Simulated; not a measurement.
# GeSi2, PBE: a self-consistent calculation at fixed positions

Program: an electronic-structure code (development build), plane waves with its own PAW datasets. The cell is a known structure type with other elements put in, then strained and with its atoms displaced. It was generated, and needn't be a real material.

## Input

Lengths are in Å, energies in eV and positions fractional. Keys for the starting density, mixing and convergence are left out.

```yaml
crystal:
  lattice:
    - [-0.04698, 3.190738, 0.043399]
    - [3.148363, -0.04698, -0.070977]
    - [1.637872, 1.518572, -3.941629]
  atoms:
    - { symbol: Ge, position: [0.064803, 0.993956, 0.964611] }
    - { symbol: Si, position: [0.360506, 0.433557, 0.282614] }
    - { symbol: Si, position: [0.671523, 0.664781, 0.655051] }
kpoints:
  mp_grid: { grid: [6, 6, 5], shift: [0.5, 0.0, 0.5] }
magnetization:
  spin_polarized: false
scf:
  occupations: { method: fermi_dirac }
  lower_state_search: "off"
hamiltonian:
  pseudopotentials: { kind: paw }
  xc: pbe
basis:
  ecutwfc: 420
```

## Result

- Free energy: -5563.8842 eV per cell, -1854.6281 eV per atom (its zero depends on the PAW datasets)
- Energy extrapolated to zero smearing: -5563.8645 eV per cell
- Valence electrons: 22
- k-points at the start of the run: 90
- Spin: not polarised

Electrons near each atom are the smooth valence density's integral over a sphere (radii in Å: Ge 1.40, Si 1.40). The spheres may overlap, only waves up to 11 Å⁻¹ are summed, and the values aren't ionic charges.

| Atom | Electrons |
|---|---|
| Ge 1 | 13.54 |
| Si 2 | 3.78 |
| Si 3 | 3.70 |

Long-wave Fourier components of the smooth valence density, as its integral over the cell times exp(-iG·r), in electrons:

| h k l | d, Å | Re | Im |
|---|---|---|---|
| 0 0 1 | 3.924 | 9.31 | 2.13 |
| 1 0 0 | 2.982 | 7.66 | -3.72 |
| 0 1 1 | 2.965 | 8.64 | 2.57 |
| 1 0 1 | 2.928 | 8.28 | -1.87 |
| 0 1 0 | 2.876 | 8.06 | 0.82 |
| 1 -1 0 | 2.272 | 7.79 | -3.34 |
| 1 1 1 | 2.208 | 8.17 | -1.24 |
| 0 1 2 | 2.056 | 6.74 | 3.47 |
| 1 0 -1 | 2.049 | 6.11 | -4.40 |
| 1 -1 -1 | 2.011 | 5.72 | -4.55 |
| 1 0 2 | 1.997 | 7.24 | 0.27 |
| 0 1 -1 | 1.969 | 7.00 | -1.29 |
| 0 0 2 | 1.962 | 6.52 | 3.09 |
| 1 1 2 | 1.935 | 7.15 | 0.52 |

This state isn't known to be the ground state.
